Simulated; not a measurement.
# F6KAgCs2, PBE: a self-consistent calculation at fixed positions

Program: an electronic-structure code (development build), plane waves with its own PAW datasets. The cell is strained, with displaced atoms. It was generated, and needn't be a real material.

## Input

Lengths are in Å, energies in eV and positions fractional. Keys for the starting density, mixing and convergence are left out.

```yaml
crystal:
  lattice:
    - [-0.007621, 4.692433, 4.713663]
    - [4.673485, 0.002208, 4.703834]
    - [4.684912, 4.69403, -0.009219]
  atoms:
    - { symbol: F, position: [0.783442, 0.194022, 0.233247] }
    - { symbol: F, position: [0.264942, 0.764773, 0.257392] }
    - { symbol: F, position: [0.230716, 0.813467, 0.756828] }
    - { symbol: F, position: [0.760779, 0.238327, 0.76005] }
    - { symbol: F, position: [0.225686, 0.230121, 0.767068] }
    - { symbol: F, position: [0.779923, 0.775185, 0.21847] }
    - { symbol: K, position: [0.503896, 0.490184, 0.46434] }
    - { symbol: Ag, position: [0.024334, 0.0141, 0.985279] }
    - { symbol: Cs, position: [0.270521, 0.282695, 0.238946] }
    - { symbol: Cs, position: [0.739711, 0.743918, 0.751973] }
kpoints:
  mp_grid: { grid: [4, 4, 4], shift: [0.0, 0.0, 0.0] }
magnetization:
  spin_polarized: false
scf:
  occupations: { method: fermi_dirac }
  lower_state_search: "off"
hamiltonian:
  pseudopotentials: { kind: paw }
  xc: pbe
basis:
  ecutwfc: 420
```

## Result

- Free energy: -25323.9169 eV per cell, -2532.3917 eV per atom (its zero depends on the PAW datasets)
- Energy extrapolated to zero smearing: -25323.8171 eV per cell
- Valence electrons: 88
- k-points at the start of the run: 36
- Spin: not polarised

Electrons near each atom are the smooth valence density's integral over a sphere (radii in Å: F 0.96, K 1.40, Ag 1.40, Cs 1.40). The spheres may overlap, only waves up to 11 Å⁻¹ are summed, and the values aren't ionic charges.

| Atom | Electrons |
|---|---|
| F 1 | 6.66 |
| F 2 | 6.67 |
| F 3 | 6.64 |
| F 4 | 6.63 |
| F 5 | 6.67 |
| F 6 | 6.60 |
| K 7 | 8.01 |
| Ag 8 | 18.09 |
| Cs 9 | 6.69 |
| Cs 10 | 6.69 |

Long-wave Fourier components of the smooth valence density, as the integral over the cell of the density times exp(-iG·r), in electrons:

| h k l | d, Å | Re | Im |
|---|---|---|---|
| 0 0 1 | 5.431 | 12.7 | -0.02 |
| 1 0 0 | 5.429 | 11.9 | -2.32 |
| 1 1 1 | 5.417 | 15.9 | -4.34 |
| 0 1 0 | 5.414 | 15.3 | -1.87 |
| 1 1 0 | 4.713 | 24.4 | -3.82 |
| 1 0 1 | 4.692 | 23.9 | 2.38 |
| 0 1 1 | 4.683 | 25.4 | 2.03 |
| 1 0 -1 | 3.329 | 15.0 | -3.79 |
| 2 1 1 | 3.325 | 14.1 | -1.75 |
| 0 1 -1 | 3.325 | 13.9 | -4.49 |
| 1 1 2 | 3.316 | 14.6 | 4.42 |
| 1 2 1 | 3.315 | 16.1 | -3.69 |
| 1 -1 0 | 3.313 | 16.0 | 0.03 |
| 1 1 -1 | 2.843 | 0.10 | -2.33 |

This state isn't known to be the ground state.
